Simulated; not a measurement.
# I3CsGe, PBE: a self-consistent calculation at fixed positions

Program: an electronic-structure code (development build), plane waves with its own PAW datasets. The cell matches entry 4123710 of the Crystallography Open Database, at 0.979 times its volume per atom.

## Input

Lengths are in Å, energies in eV and positions fractional. Keys for the starting density, mixing and convergence are left out.

```yaml
crystal:
  lattice:
    - [4.150042, 2.396023, 3.512009]
    - [-4.150042, 2.396023, 3.512009]
    - [0.0, -4.792056, 3.512009]
  atoms:
    - { symbol: I, position: [0.50693, 0.99874, 0.50693] }
    - { symbol: I, position: [0.50693, 0.50693, 0.99874] }
    - { symbol: I, position: [0.99874, 0.50693, 0.50693] }
    - { symbol: Cs, position: [0.01, 0.01, 0.01] }
    - { symbol: Ge, position: [0.53943, 0.53943, 0.53943] }
kpoints:
  mp_grid: { grid: [3, 3, 3], shift: [0.0, 0.0, 0.0] }
magnetization:
  spin_polarized: false
scf:
  occupations: { method: fermi_dirac }
  lower_state_search: "off"
hamiltonian:
  pseudopotentials: { kind: paw }
  xc: pbe
basis:
  ecutwfc: 420
```

## Result

- Free energy: -32508.8090 eV per cell, -6501.7618 eV per atom (its zero depends on the PAW datasets)
- Energy extrapolated to zero smearing: -32508.8090 eV per cell
- Valence electrons: 74
- k-points at the start of the run: 6
- Spin: not polarised

Electrons near each atom are the smooth valence density's integral over a sphere (radii in Å: I 1.40, Cs 1.40, Ge 1.40). The spheres may overlap, only waves up to 11 Å⁻¹ are summed, and the values aren't ionic charges.

| Atom | Electrons |
|---|---|
| I 1 | 15.12 |
| I 2 | 15.12 |
| I 3 | 15.12 |
| Cs 4 | 6.66 |
| Ge 5 | 12.59 |

Long-wave Fourier components of the smooth valence density, as its integral over the cell times exp(-iG·r), in electrons:

| h k l | d, Å | Re | Im |
|---|---|---|---|
| 0 0 1 | 5.938 | -20.1 | 4.01 |
| 0 1 0 | 5.938 | -20.1 | 4.01 |
| 1 0 0 | 5.938 | -20.1 | 4.01 |
| 0 1 1 | 4.249 | 1.86 | -6.15 |
| 1 0 1 | 4.249 | 1.86 | -6.15 |
| 1 1 0 | 4.249 | 1.86 | -6.15 |
| 1 -1 0 | 4.150 | 3.23 | 0.00 |
| 0 1 -1 | 4.150 | 3.23 | 0.00 |
| 1 0 -1 | 4.150 | 3.23 | 0.00 |
| 1 1 1 | 3.512 | 30.4 | 3.57 |
| 1 -1 1 | 3.402 | 27.3 | 1.39 |
| 1 -1 -1 | 3.402 | 27.3 | -1.39 |
| 1 1 -1 | 3.402 | 27.3 | 1.39 |
| 0 0 2 | 2.969 | 41.3 | -6.43 |

This state isn't known to be the ground state.
